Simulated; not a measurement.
# O3CrNd, PBE: a self-consistent calculation at fixed positions

Program: an electronic-structure code (development build), plane waves with its own PAW datasets. The cell is a crystal's, with a point defect. It was generated, and needn't be a real material.

## Input

Lengths are in Å, energies in eV and positions fractional. Keys for the starting density, mixing and convergence are left out.

```yaml
crystal:
  lattice:
    - [4.098024, -0.01689, 0.033544]
    - [-0.01689, 3.763864, 0.007951]
    - [0.033544, 0.007951, 4.034735]
  atoms:
    - { symbol: O, position: [0.502081, 0.490558, 0.535283] }
    - { symbol: Cr, position: [0.512557, 0.473858, 0.015966] }
    - { symbol: O, position: [0.918078, 0.526552, 0.443205] }
    - { symbol: O, position: [0.4831, 0.0201, 0.560979] }
    - { symbol: Nd, position: [0.979522, 0.021224, 0.019754] }
kpoints:
  mp_grid: { grid: [5, 5, 5], shift: [0.0, 0.0, 0.0] }
magnetization:
  spin_polarized: false
scf:
  occupations: { method: fermi_dirac }
  lower_state_search: "off"
hamiltonian:
  pseudopotentials: { kind: paw }
  xc: pbe
basis:
  ecutwfc: 420
```

## Result

- Free energy: -12403.4239 eV per cell, -2480.6848 eV per atom (its zero depends on the PAW datasets)
- Energy extrapolated to zero smearing: -12403.1939 eV per cell
- Valence electrons: 46
- k-points at the start of the run: 63
- Spin: not polarised

Electrons near each atom are the smooth valence density's integral over a sphere (radii in Å: O 0.95, Cr 1.40, Nd 1.40). The spheres may overlap, only waves up to 11 Å⁻¹ are summed, and the values aren't ionic charges.

| Atom | Electrons |
|---|---|
| O 1 | 5.52 |
| Cr 2 | 13.62 |
| O 3 | 5.48 |
| O 4 | 5.44 |
| Nd 5 | 11.67 |

Long-wave Fourier components of the smooth valence density, as the integral over the cell of the density times exp(-iG·r), in electrons:

| h k l | d, Å | Re | Im |
|---|---|---|---|
| 1 0 0 | 4.098 | -7.71 | 4.03 |
| 0 0 1 | 4.034 | 5.48 | -0.98 |
| 0 1 0 | 3.764 | -7.02 | -2.95 |
| 1 0 1 | 2.899 | 2.62 | -3.74 |
| 1 0 -1 | 2.851 | 0.38 | 3.66 |
| 1 -1 0 | 2.784 | 11.0 | -4.39 |
| 1 1 0 | 2.760 | 10.6 | -0.37 |
| 0 1 1 | 2.758 | 1.17 | 0.00 |
| 0 1 -1 | 2.746 | 0.69 | -4.44 |
| 1 -1 1 | 2.300 | 13.4 | 1.48 |
| 1 1 1 | 2.293 | 14.4 | 0.84 |
| 1 -1 -1 | 2.283 | 14.2 | 3.03 |
| 1 1 -1 | 2.263 | 14.9 | 2.11 |
| 2 0 0 | 2.049 | 17.3 | 3.06 |

This state isn't known to be the ground state. Spin polarisation was switched off, and a magnetic state may lie much lower.
